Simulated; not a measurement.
# Sn4Nb4Rh4, PBE: a self-consistent calculation at fixed positions

Program: an electronic-structure code (development build), plane waves with its own PAW datasets. The cell is strained, with displaced atoms. It was generated, and needn't be a real material.

## Input

Lengths are in Å, energies in eV and positions fractional. Keys for the starting density, mixing and convergence are left out.

```yaml
crystal:
  lattice:
    - [-6.023614, -0.017287, 0.126853]
    - [-0.126853, 0.110851, 6.164803]
    - [2.965668, 5.921749, 3.129826]
  atoms:
    - { symbol: Sn, position: [0.881781, 0.128115, 0.228775] }
    - { symbol: Sn, position: [0.376084, 0.598926, 0.264244] }
    - { symbol: Sn, position: [0.612582, 0.858499, 0.747481] }
    - { symbol: Sn, position: [0.124718, 0.393049, 0.732935] }
    - { symbol: Nb, position: [0.980691, 0.014445, 0.975428] }
    - { symbol: Nb, position: [0.487907, 0.492418, 0.977539] }
    - { symbol: Nb, position: [0.758779, 0.732269, 0.503608] }
    - { symbol: Nb, position: [0.235952, 0.250366, 0.485674] }
    - { symbol: Rh, position: [0.762356, 0.234404, 0.505784] }
    - { symbol: Rh, position: [0.252544, 0.734107, 0.494293] }
    - { symbol: Rh, position: [0.027441, 0.489799, 0.007513] }
    - { symbol: Rh, position: [0.482475, 0.998011, 0.999168] }
kpoints:
  mp_grid: { grid: [4, 4, 3], shift: [0.5, 0.0, 0.5] }
magnetization:
  spin_polarized: false
scf:
  occupations: { method: fermi_dirac }
  lower_state_search: "off"
hamiltonian:
  pseudopotentials: { kind: paw }
  xc: pbe
basis:
  ecutwfc: 420
```

## Result

- Free energy: -67910.3654 eV per cell, -5659.1971 eV per atom (its zero depends on the PAW datasets)
- Energy extrapolated to zero smearing: -67910.1712 eV per cell
- Valence electrons: 176
- k-points at the start of the run: 24
- Spin: not polarised

Electrons near each atom are the smooth valence density's integral over a sphere (radii in Å: Sn 1.40, Nb 1.40, Rh 1.40). The spheres may overlap, only waves up to 11 Å⁻¹ are summed, and the values aren't ionic charges.

| Atom | Electrons |
|---|---|
| Sn 1 | 13.01 |
| Sn 2 | 13.03 |
| Sn 3 | 12.96 |
| Sn 4 | 13.24 |
| Nb 5 | 11.41 |
| Nb 6 | 11.54 |
| Nb 7 | 11.49 |
| Nb 8 | 11.55 |
| Rh 9 | 16.41 |
| Rh 10 | 16.58 |
| Rh 11 | 16.52 |
| Rh 12 | 16.37 |

Long-wave Fourier components of the smooth valence density, as the integral over the cell of the density times exp(-iG·r), in electrons:

| h k l | d, Å | Re | Im |
|---|---|---|---|
| 0 0 1 | 5.855 | -1.14 | 1.90 |
| 0 1 1 | 5.535 | 0.63 | -2.57 |
| 1 0 -1 | 5.369 | 0.66 | 0.37 |
| 0 1 0 | 5.369 | -4.37 | -2.08 |
| 1 0 0 | 5.338 | 1.88 | -4.64 |
| 1 1 0 | 4.397 | 0.16 | 1.61 |
| 1 -1 -1 | 4.217 | 0.19 | 0.32 |
| 1 1 1 | 3.553 | -13.8 | -32.6 |
| 1 1 -1 | 3.480 | -16.5 | 33.4 |
| 1 -1 -2 | 3.472 | -20.5 | -36.4 |
| 1 -1 0 | 3.374 | -15.2 | 41.8 |
| 0 1 2 | 3.353 | -1.89 | -2.32 |
| 1 0 -2 | 3.285 | -2.61 | 2.85 |
| 1 0 1 | 3.265 | -2.69 | -2.17 |

This state isn't known to be the ground state.
